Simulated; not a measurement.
# Br2Os6, LDA: a self-consistent calculation at fixed positions

Program: an electronic-structure code (development build), plane waves with its own PAW datasets. The cell is a known structure type with other elements put in, at an estimated volume. It was generated, and needn't be a real material.

## Input

Lengths are in Å, energies in eV and positions fractional. Keys for the starting density, mixing and convergence are left out.

```yaml
crystal:
  lattice:
    - [2.72838758, 4.72570285, 0.0]
    - [-2.72838758, 4.72570285, 0.0]
    - [0.0, 0.0, 5.08019813]
  atoms:
    - { symbol: Br, position: [0.3333, 0.3334, 0.5] }
    - { symbol: Br, position: [0.6667, 0.6666, 0.5] }
    - { symbol: Os, position: [0.3108, 0.6892, 0.2228], spin: 2, spin_axis: [0.72774, -0.31507, 0.6092] }
    - { symbol: Os, position: [0.0, 0.3108, 0.2228], spin: 2, spin_axis: [-0.88807, -0.38723, 0.24775] }
    - { symbol: Os, position: [0.6892, 0.0, 0.2228], spin: 2, spin_axis: [0.06192, 0.99542, -0.07287] }
    - { symbol: Os, position: [0.0, 0.6892, 0.7772], spin: 2, spin_axis: [-0.93954, 0.23895, 0.2453] }
    - { symbol: Os, position: [0.6892, 0.3108, 0.7772], spin: 2, spin_axis: [-0.90758, 0.19601, 0.37131] }
    - { symbol: Os, position: [0.3108, 0.0, 0.7772], spin: 2, spin_axis: [0.21377, -0.92574, 0.31194] }
kpoints:
  mp_grid: { grid: [4, 4, 4], shift: [0.0, 0.0, 0.0] }
magnetization:
  noncollinear: true
  spin_orbit: false
scf:
  occupations: { method: fermi_dirac }
hamiltonian:
  pseudopotentials: { kind: paw }
  xc: lda
basis:
  ecutwfc: 420
```

## Result

- Free energy: -72081.5766 eV per cell, -9010.1971 eV per atom (its zero depends on the PAW datasets)
- Energy extrapolated to zero smearing: -72081.4167 eV per cell
- Valence electrons: 110
- k-points at the start of the run: 64
- Spin: spinor wavefunctions, with every site's spin moment under 0.01 μB

Electrons near each atom are the smooth valence density's integral over a sphere (radii in Å: Br 1.40, Os 1.40). The spheres may overlap, only waves up to 11 Å⁻¹ are summed, and the values aren't ionic charges.

| Atom | Electrons |
|---|---|
| Br 1 | 7.39 |
| Br 2 | 7.39 |
| Os 3 | 14.87 |
| Os 4 | 14.87 |
| Os 5 | 14.87 |
| Os 6 | 14.87 |
| Os 7 | 14.87 |
| Os 8 | 14.87 |

Long-wave Fourier components of the smooth valence density, as its integral over the cell times exp(-iG·r), in electrons:

| h k l | d, Å | Re | Im |
|---|---|---|---|
| 0 0 1 | 5.080 | 3.40 | 0.00 |
| 0 1 0 | 4.726 | 1.75 | 0.00 |
| 1 0 0 | 4.726 | 1.75 | 0.00 |
| 1 1 0 | 4.726 | 1.75 | 0.00 |
| 0 1 1 | 3.460 | 4.28 | 0.00 |
| 0 1 -1 | 3.460 | 4.28 | 0.00 |
| 1 0 1 | 3.460 | 4.27 | 0.00 |
| 1 0 -1 | 3.460 | 4.27 | 0.00 |
| 1 1 1 | 3.460 | 4.27 | 0.00 |
| 1 1 -1 | 3.460 | 4.27 | 0.00 |
| 1 -1 0 | 2.728 | -19.5 | 0.00 |
| 1 2 0 | 2.728 | -19.5 | 0.00 |
| 2 1 0 | 2.728 | -19.5 | 0.00 |
| 0 0 2 | 2.540 | -38.4 | 0.00 |

This state isn't known to be the ground state.
